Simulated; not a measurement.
# In3GaY4, r2SCAN: a self-consistent calculation at fixed positions

Program: an electronic-structure code (development build), plane waves with its own PAW datasets. The cell is a crystal's, with a point defect. It was generated, and needn't be a real material.

## Input

Lengths are in Å, energies in eV and positions fractional. Keys for the starting density, mixing and convergence are left out.

```yaml
crystal:
  lattice:
    - [3.744318, -0.087882, -3.754931]
    - [-0.178769, 7.865057, -0.003006]
    - [3.796855, -0.090887, 3.807469]
  atoms:
    - { symbol: In, position: [0.975659, 0.013463, 0.947325] }
    - { symbol: Ga, position: [0.020069, 0.506838, 0.992521] }
    - { symbol: In, position: [0.500246, 0.045946, 0.473888] }
    - { symbol: In, position: [0.519911, 0.521464, 0.502355] }
    - { symbol: "Y", position: [0.036402, 0.229505, 0.452395] }
    - { symbol: "Y", position: [0.097807, 0.75394, 0.559012] }
    - { symbol: "Y", position: [0.492777, 0.260469, 0.988981] }
    - { symbol: "Y", position: [0.553221, 0.754131, 0.004323] }
kpoints:
  mp_grid: { grid: [4, 3, 4], shift: [0.5, 0.0, 0.0] }
magnetization:
  spin_polarized: false
scf:
  occupations: { method: fermi_dirac }
  lower_state_search: "off"
hamiltonian:
  pseudopotentials: { kind: paw }
  xc: r2scan
basis:
  ecutwfc: 500
```

## Result

- Free energy: -36067.9342 eV per cell, -4508.4918 eV per atom (its zero depends on the PAW datasets)
- Energy extrapolated to zero smearing: -36067.8528 eV per cell
- Valence electrons: 96
- k-points at the start of the run: 24
- Spin: not polarised

Electrons near each atom are the smooth valence density's integral over a sphere (radii in Å: In 1.40, Ga 1.40, Y 1.40). The spheres may overlap, only waves up to 11 Å⁻¹ are summed, and the values aren't ionic charges.

| Atom | Electrons |
|---|---|
| In 1 | 11.58 |
| Ga 2 | 11.83 |
| In 3 | 11.58 |
| In 4 | 11.52 |
| Y 5 | 8.81 |
| Y 6 | 8.83 |
| Y 7 | 8.78 |
| Y 8 | 8.77 |

Long-wave Fourier components of the smooth valence density, as its integral over the cell times exp(-iG·r), in electrons:

| h k l | d, Å | Re | Im |
|---|---|---|---|
| 0 1 0 | 7.859 | 0.33 | -2.16 |
| 0 0 1 | 5.375 | 1.15 | 3.37 |
| 1 0 0 | 5.301 | -0.68 | -2.77 |
| 0 1 -1 | 4.507 | 2.11 | 0.53 |
| 1 -1 0 | 4.462 | 0.85 | 1.01 |
| 0 1 1 | 4.369 | -6.85 | 1.99 |
| 1 1 0 | 4.330 | 0.48 | 1.82 |
| 0 2 0 | 3.929 | 9.47 | -10.2 |
| 1 0 -1 | 3.781 | 12.3 | 1.17 |
| 1 0 1 | 3.767 | 13.5 | 10.2 |
| 1 -1 1 | 3.460 | 4.28 | 5.87 |
| 1 1 -1 | 3.408 | -2.64 | -1.66 |
| 1 -1 -1 | 3.407 | -1.76 | 2.13 |
| 1 1 1 | 3.337 | -10.3 | 8.76 |

This state isn't known to be the ground state.
